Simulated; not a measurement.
# TbS2Cs, HSE06: a self-consistent calculation at fixed positions

Program: an electronic-structure code (development build), plane waves with its own PAW datasets. The cell is a known structure type with other elements put in, then strained and with its atoms displaced. It was generated, and needn't be a real material.

## Input

Lengths are in Å, energies in eV and positions fractional. Keys for the starting density, mixing and convergence are left out.

```yaml
crystal:
  lattice:
    - [4.144851, 0.047522, -0.075394]
    - [-2.03127, 3.666744, 0.065555]
    - [-2.192845, 1.263639, 7.729471]
  atoms:
    - { symbol: Tb, position: [0.528988, 0.53063, 0.464864], spin: 6.0 }
    - { symbol: S, position: [0.187097, 0.688565, 0.677716] }
    - { symbol: S, position: [0.728461, 0.302411, 0.21713] }
    - { symbol: Cs, position: [0.953267, 0.044809, 0.934808] }
kpoints:
  mp_grid: { grid: [5, 5, 3], shift: [0, 0, 0] }
magnetization:
  spin_polarized: true
scf:
  occupations: { method: fermi_dirac, width: 0.0561 }
hamiltonian:
  pseudopotentials: { kind: paw }
  xc: hse06
basis:
  ecutwfc: 420
```

## Result

- Free energy: -17432.7380 eV per cell, -4358.1845 eV per atom (its zero depends on the PAW datasets)
- Energy extrapolated to zero smearing: -17432.7380 eV per cell
- Valence electrons: 40
- k-points at the start of the run: 38
- Spin: collinear
- Total spin moment of the cell: about 6.0 μB

Electrons near each atom are the smooth valence density's integral over a sphere (radii in Å: Tb 1.40, S 1.32, Cs 1.40). The spheres may overlap, only waves up to 11 Å⁻¹ are summed, and the values aren't ionic charges. The spin moments are the program's own, from other spheres that don't overlap.

| Atom | Electrons | Spin moment, μB |
|---|---|---|
| Tb 1 | 16.45 | 6.00 |
| S 2 | 5.41 | -0.03 |
| S 3 | 5.27 | -0.04 |
| Cs 4 | 6.78 | 0.00 |

Long-wave Fourier components of the smooth valence density, as its integral over the cell times exp(-iG·r), in electrons:

| h k l | d, Å | Re | Im |
|---|---|---|---|
| 0 0 1 | 7.678 | -11.1 | -1.30 |
| 0 0 2 | 3.839 | 9.32 | 4.46 |
| 0 1 0 | 3.634 | -11.2 | 1.28 |
| 1 0 0 | 3.590 | -7.78 | 3.76 |
| 1 -1 -1 | 3.555 | -6.07 | 3.14 |
| 0 1 1 | 3.530 | 11.0 | -1.28 |
| 1 0 -1 | 3.502 | 8.78 | -5.02 |
| 1 -1 0 | 3.379 | 9.39 | 0.66 |
| 1 -1 -2 | 3.092 | 18.3 | -7.72 |
| 0 1 -1 | 3.085 | 18.5 | -8.34 |
| 1 0 1 | 3.049 | 18.3 | 5.49 |
| 0 1 2 | 2.902 | -6.16 | 0.56 |
| 1 0 -2 | 2.894 | -6.02 | 4.92 |
| 1 -1 1 | 2.774 | -9.42 | -0.59 |

This state isn't known to be the ground state. A hybrid can settle in a wrong state on a partly filled d or f shell, so these values are doubtful.
